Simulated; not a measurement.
# Te6HK2, PBE0: a self-consistent calculation at fixed positions

Program: an electronic-structure code (development build), plane waves with its own PAW datasets. The cell is a known structure type with other elements put in, at an estimated volume. It was generated, and needn't be a real material.

## Input

Lengths are in Å, energies in eV and positions fractional. Keys for the starting density, mixing and convergence are left out.

```yaml
crystal:
  lattice:
    - [3.620523, 6.270926, 0.0]
    - [-3.620523, 6.270926, 0.0]
    - [0.0, 0.0, 5.679277]
  atoms:
    - { symbol: Te, position: [0.1617, 0.6766, 0.7724] }
    - { symbol: Te, position: [0.1617, 0.1617, 0.7724] }
    - { symbol: Te, position: [0.6766, 0.1617, 0.7724] }
    - { symbol: Te, position: [0.8383, 0.3234, 0.2276] }
    - { symbol: Te, position: [0.3234, 0.8383, 0.2276] }
    - { symbol: Te, position: [0.8383, 0.8383, 0.2276] }
    - { symbol: H, position: [0.0, 0.0, 0.0] }
    - { symbol: K, position: [0.3333, 0.3334, 0.3007] }
    - { symbol: K, position: [0.6667, 0.6666, 0.6993] }
kpoints:
  mp_grid: { grid: [2, 2, 2], shift: [0, 0, 0] }
magnetization:
  spin_polarized: false
scf:
  occupations: { method: fermi_dirac }
hamiltonian:
  pseudopotentials: { kind: paw }
  xc: pbe0
basis:
  ecutwfc: 420
```

## Result

The hybrid ran on the mesh above. Its free energy and density were then corrected to a 3×3×3 mesh, by adding the change that a PBE run showed between the two meshes.

- Free energy: -44992.3614 eV per cell, -4999.1513 eV per atom (its zero depends on the PAW datasets)
- Valence electrons: 115
- k-points at the start of the run: 6
- Spin: not polarised

Electrons near each atom are the smooth valence density's integral over a sphere (radii in Å: Te 1.40, H 0.66, K 1.40). The spheres may overlap, only waves up to 11 Å⁻¹ are summed, and the values aren't ionic charges.

| Atom | Electrons |
|---|---|
| Te 1 | 13.91 |
| Te 2 | 13.91 |
| Te 3 | 13.91 |
| Te 4 | 13.91 |
| Te 5 | 13.91 |
| Te 6 | 13.91 |
| H 7 | 0.46 |
| K 8 | 7.87 |
| K 9 | 7.87 |

Long-wave Fourier components of the smooth valence density, as its integral over the cell times exp(-iG·r), in electrons:

| h k l | d, Å | Re | Im |
|---|---|---|---|
| 0 1 0 | 6.271 | 10.1 | 0.00 |
| 1 0 0 | 6.271 | 10.1 | 0.00 |
| 1 1 0 | 6.271 | 10.1 | 0.00 |
| 0 0 1 | 5.679 | 7.50 | 0.00 |
| 0 1 1 | 4.210 | 13.0 | 0.00 |
| 0 1 -1 | 4.210 | -3.65 | 0.00 |
| 1 0 1 | 4.210 | 13.0 | 0.00 |
| 1 0 -1 | 4.210 | -3.64 | 0.00 |
| 1 1 1 | 4.210 | -3.64 | 0.00 |
| 1 1 -1 | 4.210 | 13.0 | 0.00 |
| 1 2 0 | 3.620 | -9.28 | 0.00 |
| 1 -1 0 | 3.620 | -9.28 | 0.00 |
| 2 1 0 | 3.620 | -9.28 | 0.00 |
| 0 2 0 | 3.135 | -33.5 | 0.00 |

This state isn't known to be the ground state.
